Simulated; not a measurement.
# InTbPd2, r2SCAN: a self-consistent calculation at fixed positions

Program: an electronic-structure code (development build), plane waves with its own PAW datasets. The cell is a known structure type with other elements put in, at an estimated volume. It was generated, and needn't be a real material.

## Input

Lengths are in Å, energies in eV and positions fractional. Keys for the starting density, mixing and convergence are left out.

```yaml
crystal:
  lattice:
    - [0.0, 3.334279, 3.334279]
    - [3.334279, 0.0, 3.334279]
    - [3.334279, 3.334279, 0.0]
  atoms:
    - { symbol: In, position: [0.0, 0.0, 0.0] }
    - { symbol: Tb, position: [0.5, 0.5, 0.5] }
    - { symbol: Pd, position: [0.25, 0.25, 0.25] }
    - { symbol: Pd, position: [0.75, 0.75, 0.75] }
kpoints:
  mp_grid: { grid: [5, 5, 5], shift: [0.0, 0.0, 0.0] }
magnetization:
  spin_polarized: false
scf:
  occupations: { method: fermi_dirac }
  lower_state_search: "off"
hamiltonian:
  pseudopotentials: { kind: paw }
  xc: r2scan
basis:
  ecutwfc: 500
```

## Result

- Free energy: -29537.3638 eV per cell, -7384.3410 eV per atom (its zero depends on the PAW datasets)
- Energy extrapolated to zero smearing: -29537.2749 eV per cell
- Valence electrons: 68
- k-points at the start of the run: 10
- Spin: not polarised

Electrons near each atom are the smooth valence density's integral over a sphere (radii in Å: In 1.40, Tb 1.40, Pd 1.40). The spheres may overlap, only waves up to 11 Å⁻¹ are summed, and the values aren't ionic charges.

| Atom | Electrons |
|---|---|
| In 1 | 11.59 |
| Tb 2 | 16.95 |
| Pd 3 | 17.39 |
| Pd 4 | 17.39 |

Long-wave Fourier components of the smooth valence density, as its integral over the cell times exp(-iG·r), in electrons:

| h k l | d, Å | Re | Im |
|---|---|---|---|
| 0 0 1 | 3.850 | -4.54 | 0.00 |
| 0 1 0 | 3.850 | -4.54 | 0.00 |
| 1 0 0 | 3.850 | -4.54 | 0.00 |
| 1 1 1 | 3.850 | -4.54 | 0.00 |
| 0 1 1 | 3.334 | -4.51 | 0.00 |
| 1 0 1 | 3.334 | -4.51 | 0.00 |
| 1 1 0 | 3.334 | -4.51 | 0.00 |
| 0 1 -1 | 2.358 | 33.6 | 0.00 |
| 1 0 -1 | 2.358 | 33.6 | 0.00 |
| 1 1 2 | 2.358 | 33.6 | 0.00 |
| 1 2 1 | 2.358 | 33.6 | 0.00 |
| 1 -1 0 | 2.358 | 33.6 | 0.00 |
| 2 1 1 | 2.358 | 33.6 | 0.00 |
| 0 1 2 | 2.011 | -2.96 | 0.00 |

A later search on this cell and these settings reached a state 111 meV per atom lower, so the state above isn't the ground state.
